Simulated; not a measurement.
# Ag2O2Ni, a composed functional: a self-consistent calculation at fixed positions

Program: an electronic-structure code (development build), plane waves with its own PAW datasets. The cell is strained, with displaced atoms. It was generated, and needn't be a real material.

## Input

Lengths are in Å, energies in eV and positions fractional. Keys for the starting density, mixing and convergence are left out.

```yaml
crystal:
  lattice:
    - [2.891293, -0.021454, 0.086743]
    - [-1.464227, 2.48825, -0.04495]
    - [-1.212858, 0.831546, 7.710994]
  atoms:
    - { symbol: Ag, position: [0.245531, 0.81189, 0.616025] }
    - { symbol: Ag, position: [0.866367, 0.272608, 0.351485] }
    - { symbol: O, position: [0.40078, 0.65373, 0.120692] }
    - { symbol: O, position: [0.618547, 0.405486, 0.867478] }
    - { symbol: Ni, position: [0.980487, 0.020223, 0.000988] }
kpoints:
  mp_grid: { grid: [7, 7, 3], shift: [0.0, 0.5, 0.0] }
magnetization:
  spin_polarized: false
scf:
  occupations: { method: gaussian, width: 0.2183 }
  lower_state_search: "off"
hamiltonian:
  pseudopotentials: { kind: paw }
  xc:
    exchange: { pbe: { weight: 1.0, kappa: 1.139, mu: 0.1775 } }
    correlation: pbe
basis:
  ecutwfc: 420
```

## Result

- Free energy: -22072.0931 eV per cell, -4414.4186 eV per atom (its zero depends on the PAW datasets)
- Energy extrapolated to zero smearing: -22072.0540 eV per cell
- Valence electrons: 68
- k-points at the start of the run: 74
- Spin: not polarised

Electrons near each atom are the smooth valence density's integral over a sphere (radii in Å: Ag 1.40, O 0.95, Ni 1.38). The spheres may overlap, only waves up to 11 Å⁻¹ are summed, and the values aren't ionic charges.

| Atom | Electrons |
|---|---|
| Ag 1 | 18.17 |
| Ag 2 | 18.25 |
| O 3 | 5.72 |
| O 4 | 5.60 |
| Ni 5 | 18.81 |

Long-wave Fourier components of the smooth valence density, as the integral over the cell of the density times exp(-iG·r), in electrons:

| h k l | d, Å | Re | Im |
|---|---|---|---|
| 0 0 1 | 7.744 | 1.31 | -2.23 |
| 0 0 2 | 3.872 | 12.2 | -0.70 |
| 0 0 3 | 2.581 | 23.6 | 4.46 |
| 1 -1 -1 | 2.482 | 11.9 | 1.71 |
| 1 -1 0 | 2.481 | -6.16 | 4.73 |
| 1 0 0 | 2.478 | 13.7 | -0.90 |
| 0 1 0 | 2.463 | 9.30 | -1.23 |
| 0 1 1 | 2.422 | -4.95 | 1.19 |
| 1 0 -1 | 2.399 | -6.29 | 10.1 |
| 1 0 1 | 2.324 | 13.0 | -0.62 |
| 0 1 -1 | 2.279 | 16.5 | -4.42 |
| 1 -1 -2 | 2.261 | 14.6 | -0.48 |
| 1 -1 1 | 2.260 | 34.9 | 3.94 |
| 0 1 2 | 2.186 | 34.2 | -3.20 |

This state isn't known to be the ground state. Spin polarisation was switched off, and a magnetic state may lie much lower.
